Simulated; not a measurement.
# Tl3Nb, a composed functional: a self-consistent calculation at fixed positions

Program: an electronic-structure code (development build), plane waves with its own PAW datasets. The cell is a known structure type with other elements put in, then strained and with its atoms displaced. It was generated, and needn't be a real material.

## Input

Lengths are in Å, energies in eV and positions fractional. Keys for the starting density, mixing and convergence are left out.

```yaml
crystal:
  lattice:
    - [4.806396, -0.026501, 0.005156]
    - [-0.026501, 4.676048, 0.012406]
    - [0.005156, 0.012406, 4.672853]
  atoms:
    - { symbol: Tl, position: [0.011977, 0.477445, 0.452785] }
    - { symbol: Tl, position: [0.54449, 0.030705, 0.489779] }
    - { symbol: Tl, position: [0.465656, 0.471907, 0.924723] }
    - { symbol: Nb, position: [0.057357, 0.026147, 0.011337] }
kpoints:
  mp_grid: { grid: [2, 2, 2], shift: [0, 0, 0] }
magnetization:
  spin_polarized: false
scf:
  occupations: { method: fermi_dirac }
hamiltonian:
  pseudopotentials: { kind: paw }
  xc: { preset: r2scan0, exx: 0.389 }
basis:
  ecutwfc: 500
```

## Result

The hybrid ran on the mesh above. Its free energy and density were then corrected to a 4×4×4 mesh, by adding the change that an r2SCAN run showed between the two meshes.

- Free energy: -38922.6046 eV per cell, -9730.6511 eV per atom (its zero depends on the PAW datasets)
- Valence electrons: 52
- k-points at the start of the run: 8
- Spin: not polarised

Electrons near each atom are the smooth valence density's integral over a sphere (radii in Å: Tl 1.40, Nb 1.40). The spheres may overlap, only waves up to 11 Å⁻¹ are summed, and the values aren't ionic charges.

| Atom | Electrons |
|---|---|
| Tl 1 | 11.32 |
| Tl 2 | 11.31 |
| Tl 3 | 11.35 |
| Nb 4 | 10.95 |

Long-wave Fourier components of the smooth valence density, as its integral over the cell times exp(-iG·r), in electrons:

| h k l | d, Å | Re | Im |
|---|---|---|---|
| 1 0 0 | 4.806 | -0.21 | -3.61 |
| 0 1 0 | 4.676 | -0.24 | -6.55 |
| 0 0 1 | 4.673 | -0.83 | 0.24 |
| 1 -1 0 | 3.370 | -0.21 | 1.19 |
| 1 0 1 | 3.354 | 0.71 | -11.5 |
| 1 0 -1 | 3.347 | -0.26 | 0.04 |
| 1 1 0 | 3.333 | -1.13 | 2.14 |
| 0 1 1 | 3.314 | 0.34 | -2.23 |
| 0 1 -1 | 3.296 | 0.14 | 2.30 |
| 1 -1 -1 | 2.736 | 23.2 | -7.35 |
| 1 -1 1 | 2.731 | 23.6 | 1.82 |
| 1 1 1 | 2.720 | 20.2 | 1.03 |
| 1 1 -1 | 2.707 | 22.6 | -7.65 |
| 2 0 0 | 2.403 | 18.0 | -4.64 |

This state isn't known to be the ground state.
